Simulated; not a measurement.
# P4In4, r2SCAN: a self-consistent calculation at fixed positions

Program: an electronic-structure code (development build), plane waves with its own PAW datasets. The cell is strained, with displaced atoms. It was generated, and needn't be a real material.

## Input

Lengths are in Å, energies in eV and positions fractional. Keys for the starting density, mixing and convergence are left out.

```yaml
crystal:
  lattice:
    - [-2.87655, 5.974076, 2.922162]
    - [2.974951, -2.891908, 5.752464]
    - [2.871808, 2.945486, 0.078361]
  atoms:
    - { symbol: P, position: [0.244954, 0.379897, 0.84255] }
    - { symbol: P, position: [0.240685, 0.881896, 0.408868] }
    - { symbol: P, position: [0.752404, 0.131719, 0.599735] }
    - { symbol: P, position: [0.750562, 0.623212, 0.09892] }
    - { symbol: In, position: [0.006952, 0.994787, 0.004723] }
    - { symbol: In, position: [0.004451, 0.521014, 0.514654] }
    - { symbol: In, position: [0.506817, 0.764559, 0.749363] }
    - { symbol: In, position: [0.512344, 0.25529, 0.240706] }
kpoints:
  mp_grid: { grid: [3, 3, 5], shift: [0.5, 0.0, 0.0] }
magnetization:
  spin_polarized: false
scf:
  occupations: { method: fermi_dirac }
  lower_state_search: "off"
hamiltonian:
  pseudopotentials: { kind: paw }
  xc: r2scan
basis:
  ecutwfc: 500
```

## Result

- Free energy: -25483.6500 eV per cell, -3185.4563 eV per atom (its zero depends on the PAW datasets)
- Energy extrapolated to zero smearing: -25483.5742 eV per cell
- Valence electrons: 72
- k-points at the start of the run: 23
- Spin: not polarised

Electrons near each atom are the smooth valence density's integral over a sphere (radii in Å: P 1.39, In 1.40). The spheres may overlap, only waves up to 11 Å⁻¹ are summed, and the values aren't ionic charges.

| Atom | Electrons |
|---|---|
| P 1 | 4.21 |
| P 2 | 4.31 |
| P 3 | 4.25 |
| P 4 | 4.30 |
| In 5 | 11.26 |
| In 6 | 11.27 |
| In 7 | 11.22 |
| In 8 | 11.24 |

Long-wave Fourier components of the smooth valence density, as its integral over the cell times exp(-iG·r), in electrons:

| h k l | d, Å | Re | Im |
|---|---|---|---|
| 0 1 0 | 6.961 | 0.63 | 1.64 |
| 1 0 0 | 6.737 | 0.48 | 0.56 |
| 1 -1 0 | 5.382 | -0.95 | -2.12 |
| 1 1 0 | 4.436 | 0.07 | 1.36 |
| 1 0 1 | 3.979 | 0.57 | 1.30 |
| 0 0 1 | 3.885 | -0.30 | 1.41 |
| 0 1 1 | 3.511 | -1.09 | -1.26 |
| 1 -1 1 | 3.505 | 0.41 | -1.40 |
| 0 2 0 | 3.481 | 0.07 | 0.42 |
| 1 1 1 | 3.406 | 23.9 | -4.61 |
| 2 0 0 | 3.368 | 23.9 | -3.51 |
| 1 -2 0 | 3.365 | 23.7 | 1.46 |
| 2 -1 0 | 3.288 | 0.96 | -1.81 |
| 0 1 -1 | 3.285 | 23.9 | -0.42 |

This state isn't known to be the ground state.
